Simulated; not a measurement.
# MnKCs2F6, r2SCAN +U: a self-consistent calculation at fixed positions

Program: an electronic-structure code (development build), plane waves with its own PAW datasets. The cell matches entry 1522258 of the Crystallography Open Database, at 1.017 times its volume per atom.

## Input

Lengths are in Å, energies in eV and positions fractional. Keys for the starting density, mixing and convergence are left out.

```yaml
crystal:
  lattice:
    - [0.0, 4.55919832, 4.55919832]
    - [4.55919832, 0.0, 4.55919832]
    - [4.55919832, 4.55919832, 0.0]
  atoms:
    - { symbol: Mn, position: [0.0, 0.0, 0.0] }
    - { symbol: K, position: [0.5, 0.5, 0.5] }
    - { symbol: Cs, position: [0.25, 0.25, 0.25] }
    - { symbol: Cs, position: [0.75, 0.75, 0.75] }
    - { symbol: F, position: [0.213, 0.213, 0.787] }
    - { symbol: F, position: [0.787, 0.787, 0.213] }
    - { symbol: F, position: [0.787, 0.213, 0.213] }
    - { symbol: F, position: [0.213, 0.787, 0.787] }
    - { symbol: F, position: [0.213, 0.787, 0.213] }
    - { symbol: F, position: [0.787, 0.213, 0.787] }
kpoints:
  mp_grid: { grid: [4, 4, 4], shift: [0.0, 0.0, 0.0] }
magnetization:
  spin_polarized: true
scf:
  occupations: { method: fermi_dirac }
hamiltonian:
  pseudopotentials: { kind: paw }
  xc: r2scan
  hubbard:
    projectors: all-electron-ortho-atomic
    sites: [{ species: Mn, l: d, u_eff: 2.7 }]
basis:
  ecutwfc: 500
```

## Result

- Free energy: -21688.6407 eV per cell, -2168.8641 eV per atom (its zero depends on the PAW datasets)
- Energy extrapolated to zero smearing: -21688.6398 eV per cell
- Valence electrons: 84
- k-points at the start of the run: 36 (the crystal's symmetry wasn't imposed)
- Spin: collinear
- Total spin moment of the cell: about 4.0 μB

Electrons near each atom are the smooth valence density's integral over a sphere (radii in Å: Mn 1.40, K 1.40, Cs 1.40, F 0.96). The spheres may overlap, only waves up to 11 Å⁻¹ are summed, and the values aren't ionic charges. The spin moments are the program's own, from other spheres that don't overlap.

| Atom | Electrons | Spin moment, μB |
|---|---|---|
| Mn 1 | 14.95 | 3.40 |
| K 2 | 7.87 | 0.00 |
| Cs 3 | 6.69 | 0.00 |
| Cs 4 | 6.69 | 0.00 |
| F 5 | 6.75 | 0.04 |
| F 6 | 6.75 | 0.04 |
| F 7 | 6.72 | -0.03 |
| F 8 | 6.72 | -0.03 |
| F 9 | 6.75 | 0.04 |
| F 10 | 6.75 | 0.04 |

Eigenvalues of the Hubbard occupation matrices (spin up; spin down):

- Mn 1 3d: 0.33 0.99 0.99 0.99 0.99; 0.06 0.06 0.06 0.15 0.18

Long-wave Fourier components of the smooth valence density, as its integral over the cell times exp(-iG·r), in electrons:

| h k l | d, Å | Re | Im |
|---|---|---|---|
| 0 0 1 | 5.264 | 14.7 | 0.00 |
| 0 1 0 | 5.264 | 14.7 | 0.00 |
| 1 0 0 | 5.264 | 14.7 | 0.00 |
| 1 1 1 | 5.264 | 14.7 | 0.00 |
| 0 1 1 | 4.559 | 22.5 | 0.00 |
| 1 0 1 | 4.559 | 22.3 | 0.00 |
| 1 1 0 | 4.559 | 22.3 | 0.00 |
| 0 1 -1 | 3.224 | 13.6 | 0.00 |
| 1 0 -1 | 3.224 | 13.7 | 0.00 |
| 1 1 2 | 3.224 | 13.7 | 0.00 |
| 1 -1 0 | 3.224 | 13.7 | 0.00 |
| 1 2 1 | 3.224 | 13.7 | 0.00 |
| 2 1 1 | 3.224 | 13.6 | 0.00 |
| 0 1 2 | 2.749 | 3.07 | 0.00 |

This state isn't known to be the ground state.
